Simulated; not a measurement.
# MnO2H2, a composed functional: a self-consistent calculation at fixed positions

Program: an electronic-structure code (development build), plane waves with its own PAW datasets. The cell is strained, with displaced atoms. It was generated, and needn't be a real material.

## Input

Lengths are in Å, energies in eV and positions fractional. Keys for the starting density, mixing and convergence are left out.

```yaml
crystal:
  lattice:
    - [1.600006, 2.753731, 0.078562]
    - [-1.546762, 2.722991, 0.016809]
    - [0.085124, 0.075902, 4.328599]
  atoms:
    - { symbol: Mn, position: [0.98771, 0.009389, 0.998259], spin: 4.5 }
    - { symbol: O, position: [0.328775, 0.328693, 0.224315] }
    - { symbol: O, position: [0.665279, 0.662834, 0.77325] }
    - { symbol: H, position: [0.322504, 0.344823, 0.446614] }
    - { symbol: H, position: [0.661353, 0.669724, 0.553334] }
kpoints:
  mp_grid: { grid: [4, 4, 3], shift: [0, 0, 0] }
magnetization:
  spin_polarized: true
scf:
  occupations: { method: fermi_dirac }
hamiltonian:
  pseudopotentials: { kind: paw }
  xc: { preset: r2scan0, exx: 0.334 }
basis:
  ecutwfc: 500
```

## Result

The hybrid ran on the mesh above. Its free energy and density were then corrected to a 7×7×4 mesh, by adding the change that an r2SCAN run showed between the two meshes.

- Free energy: -5072.4559 eV per cell, -1014.4912 eV per atom (its zero depends on the PAW datasets)
- Valence electrons: 29
- k-points at the start of the run: 26
- Spin: collinear
- Total spin moment of the cell: about 5.0 μB

Electrons near each atom are the smooth valence density's integral over a sphere (radii in Å: Mn 1.40, O 0.95, H 0.66). The spheres may overlap, only waves up to 11 Å⁻¹ are summed, and the values aren't ionic charges. The spin moments are the program's own, from other spheres that don't overlap.

| Atom | Electrons | Spin moment, μB |
|---|---|---|
| Mn 1 | 14.66 | 4.15 |
| O 2 | 6.00 | 0.05 |
| O 3 | 6.01 | 0.05 |
| H 4 | 1.08 | 0.00 |
| H 5 | 1.10 | 0.00 |

Long-wave Fourier components of the smooth valence density, as its integral over the cell times exp(-iG·r), in electrons:

| h k l | d, Å | Re | Im |
|---|---|---|---|
| 0 0 1 | 4.324 | 12.6 | 0.14 |
| 1 0 0 | 2.749 | 5.15 | 0.66 |
| 1 1 0 | 2.737 | 5.00 | -0.02 |
| 0 1 0 | 2.705 | 5.04 | -0.66 |
| 1 0 1 | 2.375 | 1.89 | 0.60 |
| 1 1 1 | 2.349 | 15.3 | 0.57 |
| 0 1 -1 | 2.310 | 15.1 | -0.52 |
| 1 1 -1 | 2.277 | 2.03 | -0.18 |
| 0 1 1 | 2.277 | 2.00 | -0.65 |
| 1 0 -1 | 2.268 | 14.9 | 0.66 |
| 0 0 2 | 2.162 | 2.16 | 0.08 |
| 1 0 2 | 1.743 | 7.76 | 0.69 |
| 1 1 2 | 1.726 | 9.65 | 0.48 |
| 0 1 -2 | 1.703 | 9.40 | -0.46 |

This state isn't known to be the ground state.
